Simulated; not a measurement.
# Li4Ge2Ba2, r2SCAN: a self-consistent calculation at fixed positions

Program: an electronic-structure code (development build), plane waves with its own PAW datasets. The cell is a known structure type with other elements put in, at an estimated volume. It was generated, and needn't be a real material.

## Input

Lengths are in Å, energies in eV and positions fractional. Keys for the starting density, mixing and convergence are left out.

```yaml
crystal:
  lattice:
    - [4.762394, 0.0, 0.0]
    - [0.0, 6.78189, 0.0]
    - [0.0, 0.0, 6.279527]
  atoms:
    - { symbol: Li, position: [0.0, 0.25, 0.598] }
    - { symbol: Li, position: [0.0, 0.75, 0.598] }
    - { symbol: Li, position: [0.5, 0.25, 0.402] }
    - { symbol: Li, position: [0.5, 0.75, 0.402] }
    - { symbol: Ge, position: [0.0, 0.5, 0.302] }
    - { symbol: Ge, position: [0.5, 0.0, 0.698] }
    - { symbol: Ba, position: [0.0, 0.0, 0.098] }
    - { symbol: Ba, position: [0.5, 0.5, 0.902] }
kpoints:
  mp_grid: { grid: [4, 3, 3], shift: [0.0, 0.5, 0.0] }
magnetization:
  spin_polarized: false
scf:
  occupations: { method: gaussian, width: 0.026 }
  lower_state_search: "off"
hamiltonian:
  pseudopotentials: { kind: paw }
  xc: r2scan
basis:
  ecutwfc: 500
```

## Result

- Free energy: -21358.5505 eV per cell, -2669.8188 eV per atom (its zero depends on the PAW datasets)
- Energy extrapolated to zero smearing: -21358.5496 eV per cell
- Valence electrons: 60
- k-points at the start of the run: 12
- Spin: not polarised

Electrons near each atom are the smooth valence density's integral over a sphere (radii in Å: Li 1.40, Ge 1.40, Ba 1.40). The spheres may overlap, only waves up to 11 Å⁻¹ are summed, and the values aren't ionic charges.

| Atom | Electrons |
|---|---|
| Li 1 | 2.69 |
| Li 2 | 2.69 |
| Li 3 | 2.69 |
| Li 4 | 2.69 |
| Ge 5 | 12.89 |
| Ge 6 | 12.89 |
| Ba 7 | 7.35 |
| Ba 8 | 7.35 |

Long-wave Fourier components of the smooth valence density, as its integral over the cell times exp(-iG·r), in electrons:

| h k l | d, Å | Re | Im |
|---|---|---|---|
| 0 0 1 | 6.279 | -4.56 | 0.00 |
| 0 1 1 | 4.608 | 0.00 | 15.8 |
| 0 1 -1 | 4.608 | 0.00 | -15.8 |
| 1 1 0 | 3.897 | -12.3 | 0.00 |
| 1 -1 0 | 3.897 | -12.3 | 0.00 |
| 1 0 1 | 3.795 | 0.00 | -21.9 |
| 1 0 -1 | 3.795 | 0.00 | 21.9 |
| 0 2 0 | 3.391 | 21.4 | 0.00 |
| 1 1 1 | 3.312 | 13.2 | 0.00 |
| 1 1 -1 | 3.312 | 13.2 | 0.00 |
| 1 -1 1 | 3.312 | 13.2 | 0.00 |
| 1 -1 -1 | 3.312 | 13.2 | 0.00 |
| 0 0 2 | 3.140 | -10.7 | 0.00 |
| 0 2 1 | 2.984 | 5.39 | 0.00 |

This state isn't known to be the ground state.
